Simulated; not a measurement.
# Pr2O4, PBE +U: a self-consistent calculation at fixed positions

Program: an electronic-structure code (development build), plane waves with its own PAW datasets. The cell is a known structure type with other elements put in, at an estimated volume. It was generated, and needn't be a real material.

## Input

Lengths are in Å, energies in eV and positions fractional. Keys for the starting density, mixing and convergence are left out.

```yaml
crystal:
  lattice:
    - [2.71660333, 2.71660333, 0.0]
    - [-2.71660333, 2.71660333, 0.0]
    - [0.0, 0.0, 5.43320666]
  symmetry: { detect: false, time_reversal: true }
  atoms:
    - { symbol: Pr, position: [0.0, 0.0, 0.0], spin: 1.0 }
    - { symbol: Pr, position: [0.5, 0.5, 0.5], spin: 1.0 }
    - { symbol: O, position: [0.5, 0.0, 0.25] }
    - { symbol: O, position: [0.0, 0.5, 0.75] }
    - { symbol: O, position: [0.5, 0.0, 0.75] }
    - { symbol: O, position: [0.0, 0.5, 0.25] }
kpoints:
  mp_grid: { grid: [5, 5, 4], shift: [0.0, 0.0, 0.5] }
magnetization:
  spin_polarized: true
scf:
  occupations: { method: fermi_dirac }
hamiltonian:
  pseudopotentials: { kind: paw }
  xc: pbe
  hubbard:
    projectors: all-electron-ortho-atomic
    sites: [{ species: Pr, l: f, u_eff: 5.04 }]
basis:
  ecutwfc: 420
```

## Result

- Free energy: -16143.9704 eV per cell, -2690.6617 eV per atom (its zero depends on the PAW datasets)
- Energy extrapolated to zero smearing: -16143.9685 eV per cell
- Valence electrons: 50
- k-points at the start of the run: 50
- Spin: collinear
- Total spin moment of the cell: about 2.0 μB

Electrons near each atom are the smooth valence density's integral over a sphere (radii in Å: Pr 1.40, O 0.95). The spheres may overlap, only waves up to 11 Å⁻¹ are summed, and the values aren't ionic charges. The spin moments are the program's own, from other spheres that don't overlap.

| Atom | Electrons | Spin moment, μB |
|---|---|---|
| Pr 1 | 10.41 | 1.13 |
| Pr 2 | 10.41 | 1.13 |
| O 3 | 5.69 | -0.09 |
| O 4 | 5.69 | -0.09 |
| O 5 | 5.69 | -0.09 |
| O 6 | 5.69 | -0.09 |

Long-wave Fourier components of the smooth valence density, as its integral over the cell times exp(-iG·r), in electrons:

| h k l | d, Å | Re | Im |
|---|---|---|---|
| 0 1 1 | 3.137 | 11.7 | 0.00 |
| 0 1 -1 | 3.137 | 11.7 | 0.00 |
| 1 0 1 | 3.137 | 11.7 | 0.00 |
| 1 0 -1 | 3.137 | 11.7 | 0.00 |
| 0 0 2 | 2.717 | -7.62 | 0.00 |
| 1 1 0 | 2.717 | -7.62 | 0.00 |
| 1 -1 0 | 2.717 | -7.63 | 0.00 |
| 0 2 0 | 1.921 | 15.4 | 0.00 |
| 1 1 2 | 1.921 | 15.3 | 0.00 |
| 1 1 -2 | 1.921 | 15.3 | 0.00 |
| 1 -1 2 | 1.921 | 15.4 | 0.00 |
| 1 -1 -2 | 1.921 | 15.4 | 0.00 |
| 2 0 0 | 1.921 | 15.4 | 0.00 |
| 0 2 1 | 1.811 | 0.02 | 0.00 |

This state isn't known to be the ground state. An open f shell has many self-consistent states, and a run often ends in a higher one.
